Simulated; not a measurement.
# Cu2Ce2Sn2, PBE: a self-consistent calculation at fixed positions

Program: an electronic-structure code (development build), plane waves with its own PAW datasets. The cell is disordered. It was generated, and needn't be a real material.

## Input

Lengths are in Å, energies in eV and positions fractional. Keys for the starting density, mixing and convergence are left out.

```yaml
crystal:
  lattice:
    - [6.025752, -0.104262, 0.749584]
    - [1.083865, 5.294729, 0.61795]
    - [-1.090027, 0.30595, 4.733051]
  atoms:
    - { symbol: Cu, position: [0.821171, 0.563644, 0.309855] }
    - { symbol: Cu, position: [0.215529, 0.550429, 0.565422] }
    - { symbol: Ce, position: [0.56857, 0.127803, 0.859898] }
    - { symbol: Ce, position: [0.17203, 0.089164, 0.310523] }
    - { symbol: Sn, position: [0.993419, 0.780459, 0.891832] }
    - { symbol: Sn, position: [0.408417, 0.597117, 0.11606] }
kpoints:
  mp_grid: { grid: [3, 4, 4], shift: [0.0, 0.5, 0.0] }
magnetization:
  spin_polarized: false
scf:
  occupations: { method: fermi_dirac }
  lower_state_search: "off"
hamiltonian:
  pseudopotentials: { kind: paw }
  xc: pbe
basis:
  ecutwfc: 420
```

## Result

- Free energy: -38448.5631 eV per cell, -6408.0939 eV per atom (its zero depends on the PAW datasets)
- Energy extrapolated to zero smearing: -38448.2882 eV per cell
- Valence electrons: 90
- k-points at the start of the run: 24
- Spin: not polarised

Electrons near each atom are the smooth valence density's integral over a sphere (radii in Å: Cu 1.40, Ce 1.40, Sn 1.40). The spheres may overlap, only waves up to 11 Å⁻¹ are summed, and the values aren't ionic charges.

| Atom | Electrons |
|---|---|
| Cu 1 | 18.39 |
| Cu 2 | 18.67 |
| Ce 3 | 9.39 |
| Ce 4 | 9.39 |
| Sn 5 | 12.53 |
| Sn 6 | 12.57 |

Long-wave Fourier components of the smooth valence density, as its integral over the cell times exp(-iG·r), in electrons:

| h k l | d, Å | Re | Im |
|---|---|---|---|
| 1 0 0 | 5.905 | 9.31 | -11.5 |
| 0 1 0 | 5.274 | -26.5 | 19.3 |
| 0 0 1 | 4.785 | -2.83 | -10.7 |
| 1 1 0 | 4.425 | -1.57 | 15.3 |
| 1 0 -1 | 3.983 | -17.7 | 10.1 |
| 0 1 1 | 3.844 | 17.6 | 15.7 |
| 1 -1 0 | 3.576 | -3.23 | -7.62 |
| 1 0 1 | 3.499 | 0.45 | 8.34 |
| 0 1 -1 | 3.304 | 13.1 | -9.10 |
| 1 1 1 | 3.295 | -20.3 | 6.59 |
| 1 1 -1 | 3.204 | 38.4 | -3.80 |
| 1 -1 -1 | 3.153 | 16.1 | 3.52 |
| 2 0 0 | 2.952 | -10.4 | 6.34 |
| 2 1 0 | 2.845 | 7.95 | -14.1 |

This state isn't known to be the ground state.
